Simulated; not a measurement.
# Sc5Sb5Zn4Tb2, PBE: a self-consistent calculation at fixed positions

Program: an electronic-structure code (development build), plane waves with its own PAW datasets. The cell is a stack of two films. It was generated, and needn't be a real material.

## Input

Lengths are in Å, energies in eV and positions fractional. Keys for the starting density, mixing and convergence are left out.

```yaml
crystal:
  lattice:
    - [4.257817, -0.066795, -0.03701]
    - [2.060834, 4.508428, 0.048109]
    - [-0.174727, 0.308574, 20.635891]
  atoms:
    - { symbol: Sc, position: [0.079159, 0.49121, 0.033796] }
    - { symbol: Sc, position: [0.400607, 0.809908, 0.162105] }
    - { symbol: Sc, position: [0.724278, 0.147585, 0.291392] }
    - { symbol: Sc, position: [0.060465, 0.484909, 0.418884] }
    - { symbol: Sc, position: [0.417055, 0.797447, 0.552694] }
    - { symbol: Sb, position: [0.72662, 0.149859, 0.099123] }
    - { symbol: Sb, position: [0.058669, 0.463383, 0.223235] }
    - { symbol: Sb, position: [0.384043, 0.804014, 0.361006] }
    - { symbol: Sb, position: [0.742353, 0.149693, 0.484206] }
    - { symbol: Sb, position: [0.051421, 0.493059, 0.611733] }
    - { symbol: Zn, position: [0.662836, 0.873871, 0.878148] }
    - { symbol: Zn, position: [0.939198, 0.347161, 0.695041] }
    - { symbol: Zn, position: [0.526248, 0.118144, 0.758696] }
    - { symbol: Zn, position: [0.265372, 0.675717, 0.940663] }
    - { symbol: Tb, position: [0.21369, 0.743211, 0.749168] }
    - { symbol: Tb, position: [0.962014, 0.28613, 0.884661] }
kpoints:
  mp_grid: { grid: [5, 4, 1], shift: [0.0, 0.5, 0.5] }
magnetization:
  spin_polarized: false
scf:
  occupations: { method: fermi_dirac }
  lower_state_search: "off"
hamiltonian:
  pseudopotentials: { kind: paw }
  xc: pbe
basis:
  ecutwfc: 420
```

## Result

- Free energy: -76257.8895 eV per cell, -4766.1181 eV per atom (its zero depends on the PAW datasets)
- Energy extrapolated to zero smearing: -76256.9605 eV per cell
- Valence electrons: 216
- k-points at the start of the run: 10
- Spin: not polarised

Electrons near each atom are the smooth valence density's integral over a sphere (radii in Å: Sc 1.40, Sb 1.40, Zn 1.40, Tb 1.40). The spheres may overlap, only waves up to 11 Å⁻¹ are summed, and the values aren't ionic charges.

| Atom | Electrons |
|---|---|
| Sc 1 | 9.49 |
| Sc 2 | 9.46 |
| Sc 3 | 9.42 |
| Sc 4 | 9.51 |
| Sc 5 | 9.46 |
| Sb 6 | 13.21 |
| Sb 7 | 13.22 |
| Sb 8 | 13.23 |
| Sb 9 | 13.20 |
| Sb 10 | 13.65 |
| Zn 11 | 11.39 |
| Zn 12 | 11.97 |
| Zn 13 | 11.38 |
| Zn 14 | 11.38 |
| Tb 15 | 16.92 |
| Tb 16 | 16.92 |

Long-wave Fourier components of the smooth valence density, as its integral over the cell times exp(-iG·r), in electrons:

| h k l | d, Å | Re | Im |
|---|---|---|---|
| 0 0 1 | 20.627 | 2.97 | 16.6 |
| 0 0 2 | 10.313 | -13.0 | 9.71 |
| 0 0 3 | 6.876 | -9.58 | -2.71 |
| 0 0 4 | 5.157 | -5.72 | 12.3 |
| 0 1 0 | 4.539 | -11.2 | -1.76 |
| 0 1 1 | 4.460 | -0.92 | -4.08 |
| 0 1 -1 | 4.406 | 3.21 | 0.68 |
| 0 1 2 | 4.200 | -11.3 | 12.9 |
| 0 0 5 | 4.125 | -22.4 | 14.0 |
| 0 1 -2 | 4.110 | 2.91 | -13.5 |
| 1 0 0 | 3.899 | 19.8 | -6.60 |
| 1 0 -1 | 3.851 | -2.89 | -9.25 |
| 0 1 3 | 3.840 | -25.9 | -9.82 |
| 1 0 1 | 3.812 | 10.5 | 11.3 |

This state isn't known to be the ground state.
